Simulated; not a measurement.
# Nb4Pt2, a composed functional: a self-consistent calculation at fixed positions

Program: an electronic-structure code (development build), plane waves with its own PAW datasets. The cell is a known structure type with other elements put in, at an estimated volume. It was generated, and needn't be a real material.

## Input

Lengths are in Å, energies in eV and positions fractional. Keys for the starting density, mixing and convergence are left out.

```yaml
crystal:
  lattice:
    - [0.0, 0.0, 5.034681]
    - [3.209868, -3.209868, 2.517341]
    - [3.209868, 3.209868, -2.517341]
  atoms:
    - { symbol: Nb, position: [0.6588, 0.5, 0.8176] }
    - { symbol: Nb, position: [0.1588, 0.1824, 0.5] }
    - { symbol: Nb, position: [0.3412, 0.5, 0.1824] }
    - { symbol: Nb, position: [0.8412, 0.8176, 0.5] }
    - { symbol: Pt, position: [0.25, 0.0, 0.0] }
    - { symbol: Pt, position: [0.75, 0.0, 0.0] }
kpoints:
  mp_grid: { grid: [5, 4, 4], shift: [0.5, 0.5, 0.5] }
magnetization:
  spin_polarized: false
scf:
  occupations: { method: fermi_dirac }
  lower_state_search: "off"
hamiltonian:
  pseudopotentials: { kind: paw }
  xc: { exchange: { b88: 0.68, rpbe: 0.32 }, correlation: pbe }
basis:
  ecutwfc: 420
```

## Result

- Free energy: -43370.1538 eV per cell, -7228.3590 eV per atom (its zero depends on the PAW datasets)
- Energy extrapolated to zero smearing: -43370.0675 eV per cell
- Valence electrons: 88
- k-points at the start of the run: 26
- Spin: not polarised

Electrons near each atom are the smooth valence density's integral over a sphere (radii in Å: Nb 1.40, Pt 1.40). The spheres may overlap, only waves up to 11 Å⁻¹ are summed, and the values aren't ionic charges.

| Atom | Electrons |
|---|---|
| Nb 1 | 11.36 |
| Nb 2 | 11.36 |
| Nb 3 | 11.36 |
| Nb 4 | 11.36 |
| Pt 5 | 17.55 |
| Pt 6 | 17.55 |

Long-wave Fourier components of the smooth valence density, as the integral over the cell of the density times exp(-iG·r), in electrons:

| h k l | d, Å | Re | Im |
|---|---|---|---|
| 0 0 1 | 4.539 | 17.2 | 0.00 |
| 0 1 0 | 4.539 | 17.2 | 0.00 |
| 0 1 1 | 3.210 | 10.9 | 0.00 |
| 0 1 -1 | 3.210 | 10.9 | 0.00 |
| 2 1 -1 | 2.517 | 3.57 | 0.00 |
| 1 0 1 | 2.494 | -16.3 | 0.00 |
| 1 0 -2 | 2.494 | 16.3 | 0.00 |
| 1 1 1 | 2.494 | 16.3 | 0.00 |
| 1 2 0 | 2.494 | -16.3 | 0.00 |
| 1 2 -1 | 2.494 | 16.3 | 0.00 |
| 1 -1 0 | 2.494 | 16.3 | 0.00 |
| 1 -1 -1 | 2.494 | -16.3 | 0.00 |
| 1 1 -2 | 2.494 | -16.3 | 0.00 |
| 0 0 2 | 2.270 | 18.7 | 0.00 |

This state isn't known to be the ground state.
